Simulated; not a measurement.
# Ir2Zr6Cs2, a composed functional: a self-consistent calculation at fixed positions

Program: an electronic-structure code (development build), plane waves with its own PAW datasets. The cell is disordered. It was generated, and needn't be a real material.

## Input

Lengths are in Å, energies in eV and positions fractional. Keys for the starting density, mixing and convergence are left out.

```yaml
crystal:
  lattice:
    - [6.939091, -0.775279, 0.80426]
    - [0.816054, 6.485045, 1.433022]
    - [-0.093541, -0.131983, 5.938245]
  atoms:
    - { symbol: Ir, position: [0.266142, 0.414386, 0.769903] }
    - { symbol: Ir, position: [0.534834, 0.652862, 0.865141] }
    - { symbol: Zr, position: [0.014955, 0.475126, 0.154557] }
    - { symbol: Zr, position: [0.428318, 0.041225, 0.671956] }
    - { symbol: Zr, position: [0.957434, 0.662055, 0.660988] }
    - { symbol: Zr, position: [0.936191, 0.10456, 0.499244] }
    - { symbol: Zr, position: [0.412456, 0.321673, 0.187213] }
    - { symbol: Zr, position: [0.63462, 0.536282, 0.45161] }
    - { symbol: Cs, position: [0.799283, 0.936941, 0.051918] }
    - { symbol: Cs, position: [0.286801, 0.842587, 0.240409] }
kpoints:
  mp_grid: { grid: [3, 3, 3], shift: [0.5, 0.5, 0.5] }
magnetization:
  spin_polarized: false
scf:
  occupations: { method: cold, width: 0.2622 }
  lower_state_search: "off"
hamiltonian:
  pseudopotentials: { kind: paw }
  xc: { exchange: pbe, correlation: pbe }
basis:
  ecutwfc: 420
```

## Result

- Free energy: -60306.8167 eV per cell, -6030.6817 eV per atom (its zero depends on the PAW datasets)
- Energy extrapolated to zero smearing: -60306.8202 eV per cell
- Valence electrons: 124
- k-points at the start of the run: 14
- Spin: not polarised

Electrons near each atom are the smooth valence density's integral over a sphere (radii in Å: Ir 1.40, Zr 1.40, Cs 1.40). The spheres may overlap, only waves up to 11 Å⁻¹ are summed, and the values aren't ionic charges.

| Atom | Electrons |
|---|---|
| Ir 1 | 15.88 |
| Ir 2 | 15.94 |
| Zr 3 | 10.07 |
| Zr 4 | 9.90 |
| Zr 5 | 10.08 |
| Zr 6 | 9.96 |
| Zr 7 | 10.08 |
| Zr 8 | 10.04 |
| Cs 9 | 6.77 |
| Cs 10 | 6.79 |

Long-wave Fourier components of the smooth valence density, as its integral over the cell times exp(-iG·r), in electrons:

| h k l | d, Å | Re | Im |
|---|---|---|---|
| 1 0 0 | 6.991 | -11.1 | -8.46 |
| 0 1 0 | 6.567 | -23.4 | 4.47 |
| 0 0 1 | 5.805 | -1.42 | 13.9 |
| 1 1 0 | 4.833 | -9.28 | 3.79 |
| 0 1 1 | 4.822 | -16.8 | 0.20 |
| 1 -1 0 | 4.742 | 17.8 | 8.42 |
| 1 0 1 | 4.692 | -2.70 | -15.4 |
| 1 0 -1 | 4.269 | -14.3 | 2.45 |
| 1 1 1 | 4.156 | -10.0 | -3.36 |
| 0 1 -1 | 3.993 | 0.11 | 10.1 |
| 1 -1 -1 | 3.806 | 11.1 | 4.42 |
| 1 -1 1 | 3.551 | -7.03 | 20.4 |
| 2 0 0 | 3.495 | 16.6 | 13.2 |
| 1 1 -1 | 3.389 | -3.32 | 14.2 |

This state isn't known to be the ground state.
